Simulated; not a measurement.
# Si2As2Ta2, r2SCAN: a self-consistent calculation at fixed positions

Program: an electronic-structure code (development build), plane waves with its own PAW datasets. The cell is strained, with displaced atoms. It was generated, and needn't be a real material.

## Input

Lengths are in Å, energies in eV and positions fractional. Keys for the starting density, mixing and convergence are left out.

```yaml
crystal:
  lattice:
    - [3.463414, 0.003924, -0.074953]
    - [0.003924, 3.520094, 0.009913]
    - [-0.168306, 0.02226, 7.997646]
  atoms:
    - { symbol: Si, position: [0.909853, 0.005241, 0.983056] }
    - { symbol: Si, position: [0.460136, 0.451681, 0.001301] }
    - { symbol: As, position: [0.52539, 0.97183, 0.597926] }
    - { symbol: As, position: [0.018351, 0.469078, 0.397779] }
    - { symbol: Ta, position: [0.547819, 0.114351, 0.246171] }
    - { symbol: Ta, position: [0.987945, 0.569142, 0.725634] }
kpoints:
  mp_grid: { grid: [5, 5, 3], shift: [0.5, 0.0, 0.5] }
magnetization:
  spin_polarized: false
scf:
  occupations: { method: fermi_dirac }
  lower_state_search: "off"
hamiltonian:
  pseudopotentials: { kind: paw }
  xc: r2scan
basis:
  ecutwfc: 500
```

## Result

- Free energy: -30895.9478 eV per cell, -5149.3246 eV per atom (its zero depends on the PAW datasets)
- Energy extrapolated to zero smearing: -30895.9277 eV per cell
- Valence electrons: 64
- k-points at the start of the run: 38
- Spin: not polarised

Electrons near each atom are the smooth valence density's integral over a sphere (radii in Å: Si 1.40, As 1.40, Ta 1.40). The spheres may overlap, only waves up to 11 Å⁻¹ are summed, and the values aren't ionic charges.

| Atom | Electrons |
|---|---|
| Si 1 | 3.83 |
| Si 2 | 3.97 |
| As 3 | 14.48 |
| As 4 | 14.47 |
| Ta 5 | 11.51 |
| Ta 6 | 11.41 |

Long-wave Fourier components of the smooth valence density, as its integral over the cell times exp(-iG·r), in electrons:

| h k l | d, Å | Re | Im |
|---|---|---|---|
| 0 0 1 | 7.992 | -17.5 | -0.13 |
| 0 0 2 | 3.996 | -5.78 | -2.48 |
| 0 1 0 | 3.520 | -1.14 | -2.64 |
| 1 0 0 | 3.461 | 0.17 | 3.85 |
| 0 1 1 | 3.228 | -9.13 | -0.34 |
| 1 0 -1 | 3.227 | -1.14 | -1.75 |
| 0 1 -1 | 3.215 | 11.0 | -1.61 |
| 1 0 1 | 3.128 | -1.47 | 1.41 |
| 1 0 -2 | 2.673 | -3.15 | -18.0 |
| 0 0 3 | 2.664 | 9.15 | 0.97 |
| 0 1 2 | 2.649 | 4.89 | -14.6 |
| 0 1 -2 | 2.634 | -2.62 | 16.9 |
| 1 0 2 | 2.563 | 1.98 | 14.2 |
| 1 1 0 | 2.471 | -23.9 | 5.89 |

This state isn't known to be the ground state.
